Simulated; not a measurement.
# I4S4O2, LDA: a self-consistent calculation at fixed positions

Program: an electronic-structure code (development build), plane waves with its own PAW datasets. The cell is a known structure type with other elements put in, at an estimated volume, with no exact symmetry. It was generated, and needn't be a real material.

## Input

Lengths are in Å, energies in eV and positions fractional. Keys for the starting density, mixing and convergence are left out.

```yaml
crystal:
  lattice:
    - [-0.06190516, 0.0024398, 5.92496546]
    - [6.76317899, 0.05130228, -0.07086829]
    - [3.45737407, 6.0146582, -2.99547608]
  atoms:
    - { symbol: I, position: [0.845481, 0.290731, 0.713496] }
    - { symbol: I, position: [0.138377, 0.665008, 0.331502] }
    - { symbol: I, position: [0.631976, 0.008522, 0.297276] }
    - { symbol: I, position: [0.347558, 0.984068, 0.7024] }
    - { symbol: S, position: [0.61338, 0.568406, 0.159858] }
    - { symbol: S, position: [0.438868, 0.406627, 0.830388] }
    - { symbol: S, position: [0.923246, 0.765506, 0.805993] }
    - { symbol: S, position: [0.082647, 0.249726, 0.174588] }
    - { symbol: O, position: [0.28, 0.509474, 0.006402] }
    - { symbol: O, position: [0.741478, 0.513172, 0.006004] }
kpoints:
  mp_grid: { grid: [4, 3, 3], shift: [0.0, 0.0, 0.5] }
magnetization:
  spin_polarized: false
scf:
  occupations: { method: fermi_dirac }
  lower_state_search: "off"
hamiltonian:
  pseudopotentials: { kind: paw }
  xc: lda
basis:
  ecutwfc: 420
```

## Result

- Free energy: -34001.1450 eV per cell, -3400.1145 eV per atom (its zero depends on the PAW datasets)
- Energy extrapolated to zero smearing: -34001.0008 eV per cell
- Valence electrons: 104
- k-points at the start of the run: 19
- Spin: not polarised

Electrons near each atom are the smooth valence density's integral over a sphere (radii in Å: I 1.40, S 1.32, O 0.95). The spheres may overlap, only waves up to 11 Å⁻¹ are summed, and the values aren't ionic charges.

| Atom | Electrons |
|---|---|
| I 1 | 14.91 |
| I 2 | 14.95 |
| I 3 | 14.91 |
| I 4 | 14.92 |
| S 5 | 5.27 |
| S 6 | 4.88 |
| S 7 | 4.84 |
| S 8 | 4.82 |
| O 9 | 5.38 |
| O 10 | 5.51 |

Long-wave Fourier components of the smooth valence density, as its integral over the cell times exp(-iG·r), in electrons:

| h k l | d, Å | Re | Im |
|---|---|---|---|
| 0 0 1 | 5.990 | 0.56 | 1.45 |
| 0 1 1 | 5.927 | -1.17 | 0.70 |
| 0 1 0 | 5.851 | -0.74 | -0.74 |
| 1 0 0 | 5.312 | -1.43 | 0.85 |
| 1 0 -1 | 5.308 | -3.20 | 2.79 |
| 1 -1 -1 | 4.503 | 3.30 | -0.66 |
| 1 1 0 | 4.410 | -0.33 | 1.03 |
| 1 -1 -2 | 3.615 | 27.1 | 4.85 |
| 1 -1 0 | 3.583 | -27.2 | -0.10 |
| 1 1 1 | 3.570 | 27.7 | 2.71 |
| 1 1 -1 | 3.534 | -24.3 | -9.85 |
| 0 1 2 | 3.461 | -33.7 | 2.37 |
| 0 1 -1 | 3.416 | -28.9 | -5.08 |
| 0 2 1 | 3.381 | -15.1 | -3.66 |

This state isn't known to be the ground state.
